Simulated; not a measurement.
# Sr2H2Br2, PBE: a self-consistent calculation at fixed positions

Program: an electronic-structure code (development build), plane waves with its own PAW datasets. The cell is strained, with displaced atoms. It was generated, and needn't be a real material.

## Input

Lengths are in Å, energies in eV and positions fractional. Keys for the starting density, mixing and convergence are left out.

```yaml
crystal:
  lattice:
    - [4.382031, -0.072089, 0.0178]
    - [-0.072089, 4.468616, 0.036516]
    - [0.030503, 0.062577, 7.290216]
  atoms:
    - { symbol: Sr, position: [0.925925, 0.42784, 0.147924] }
    - { symbol: Sr, position: [0.50524, 0.004364, 0.828984] }
    - { symbol: H, position: [0.965987, 2.7e-05, 0.999203] }
    - { symbol: H, position: [0.545065, 0.498457, 0.000456] }
    - { symbol: Br, position: [0.014693, 0.505886, 0.655979] }
    - { symbol: Br, position: [0.506488, 0.038751, 0.306698] }
kpoints:
  mp_grid: { grid: [4, 4, 3], shift: [0.0, 0.5, 0.5] }
magnetization:
  spin_polarized: false
scf:
  occupations: { method: fermi_dirac }
  lower_state_search: "off"
hamiltonian:
  pseudopotentials: { kind: paw }
  xc: pbe
basis:
  ecutwfc: 420
```

## Result

- Free energy: -12693.9395 eV per cell, -2115.6566 eV per atom (its zero depends on the PAW datasets)
- Energy extrapolated to zero smearing: -12693.9395 eV per cell
- Valence electrons: 36
- k-points at the start of the run: 24
- Spin: not polarised

Electrons near each atom are the smooth valence density's integral over a sphere (radii in Å: Sr 1.40, H 0.66, Br 1.40). The spheres may overlap, only waves up to 11 Å⁻¹ are summed, and the values aren't ionic charges.

| Atom | Electrons |
|---|---|
| Sr 1 | 8.12 |
| Sr 2 | 7.97 |
| H 3 | 0.67 |
| H 4 | 0.69 |
| Br 5 | 6.08 |
| Br 6 | 6.14 |

Long-wave Fourier components of the smooth valence density, as the integral over the cell of the density times exp(-iG·r), in electrons:

| h k l | d, Å | Re | Im |
|---|---|---|---|
| 0 0 1 | 7.289 | 5.55 | -0.02 |
| 0 1 0 | 4.466 | 0.48 | -4.11 |
| 1 0 0 | 4.380 | -0.66 | 3.41 |
| 0 1 1 | 3.837 | -2.51 | 0.78 |
| 0 1 -1 | 3.780 | 3.52 | -3.53 |
| 1 0 1 | 3.769 | 1.93 | 0.26 |
| 1 0 -1 | 3.740 | -2.87 | 4.32 |
| 0 0 2 | 3.645 | -7.22 | -1.72 |
| 1 -1 0 | 3.180 | -14.5 | -0.56 |
| 1 1 0 | 3.077 | -11.8 | -2.29 |
| 1 -1 -1 | 2.921 | -0.12 | 0.08 |
| 1 -1 1 | 2.908 | -1.51 | -0.02 |
| 1 1 1 | 2.853 | -2.40 | -3.91 |
| 0 1 2 | 2.848 | -3.43 | 12.6 |

This state isn't known to be the ground state.
